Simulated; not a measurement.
# Tb3As4Li4, r2SCAN: a self-consistent calculation at fixed positions

Program: an electronic-structure code (development build), plane waves with its own PAW datasets. The cell is a known structure type with other elements put in, then strained and with its atoms displaced. It was generated, and needn't be a real material.

## Input

Lengths are in Å, energies in eV and positions fractional. Keys for the starting density, mixing and convergence are left out.

```yaml
crystal:
  lattice:
    - [0.030309, 6.935145, 0.034803]
    - [4.47698, 0.019547, -0.007796]
    - [2.266598, 3.440053, -7.389388]
  atoms:
    - { symbol: Tb, position: [0.99176, 0.004678, 0.008499] }
    - { symbol: Tb, position: [0.369536, 0.863021, 0.259145] }
    - { symbol: Tb, position: [0.615273, 0.135612, 0.746966] }
    - { symbol: As, position: [0.693506, 0.468272, 0.001335] }
    - { symbol: As, position: [0.320365, 0.494667, 0.006266] }
    - { symbol: As, position: [0.203565, 0.208211, 0.579117] }
    - { symbol: As, position: [0.794191, 0.791886, 0.416523] }
    - { symbol: Li, position: [0.640594, 0.354417, 0.341267] }
    - { symbol: Li, position: [0.016212, 0.333945, 0.335706] }
    - { symbol: Li, position: [0.347373, 0.665867, 0.669232] }
    - { symbol: Li, position: [0.977486, 0.691528, 0.655414] }
kpoints:
  mp_grid: { grid: [3, 4, 3], shift: [0.0, 0.5, 0.5] }
magnetization:
  spin_polarized: false
scf:
  occupations: { method: cold, width: 0.0793 }
hamiltonian:
  pseudopotentials: { kind: paw }
  xc: r2scan
basis:
  ecutwfc: 500
```

## Result

- Free energy: -50144.6460 eV per cell, -4558.6042 eV per atom (its zero depends on the PAW datasets)
- Energy extrapolated to zero smearing: -50144.6233 eV per cell
- Valence electrons: 129
- k-points at the start of the run: 18
- Spin: not polarised

Electrons near each atom are the smooth valence density's integral over a sphere (radii in Å: Tb 1.40, As 1.40, Li 1.40). The spheres may overlap, only waves up to 11 Å⁻¹ are summed, and the values aren't ionic charges.

| Atom | Electrons |
|---|---|
| Tb 1 | 16.75 |
| Tb 2 | 16.75 |
| Tb 3 | 16.75 |
| As 4 | 14.17 |
| As 5 | 14.18 |
| As 6 | 14.12 |
| As 7 | 14.14 |
| Li 8 | 2.81 |
| Li 9 | 2.83 |
| Li 10 | 2.77 |
| Li 11 | 2.80 |

Long-wave Fourier components of the smooth valence density, as its integral over the cell times exp(-iG·r), in electrons:

| h k l | d, Å | Re | Im |
|---|---|---|---|
| 0 0 1 | 7.403 | 13.7 | -1.89 |
| 1 0 0 | 6.304 | -7.95 | 0.22 |
| 1 0 1 | 6.256 | -8.47 | 0.08 |
| 0 1 1 | 4.289 | 12.9 | -3.38 |
| 0 1 0 | 4.281 | 11.0 | -2.87 |
| 1 0 -1 | 4.040 | 4.64 | 3.02 |
| 1 0 2 | 4.002 | 6.28 | -0.28 |
| 1 1 1 | 3.776 | 17.0 | -0.11 |
| 1 -1 0 | 3.746 | 14.0 | -1.31 |
| 0 0 2 | 3.701 | 17.9 | -1.13 |
| 2 0 1 | 3.467 | 39.6 | 4.61 |
| 1 1 0 | 3.367 | 7.12 | 0.99 |
| 1 1 2 | 3.361 | 6.00 | -1.28 |
| 1 -1 -1 | 3.354 | 0.08 | 1.22 |

This state isn't known to be the ground state.
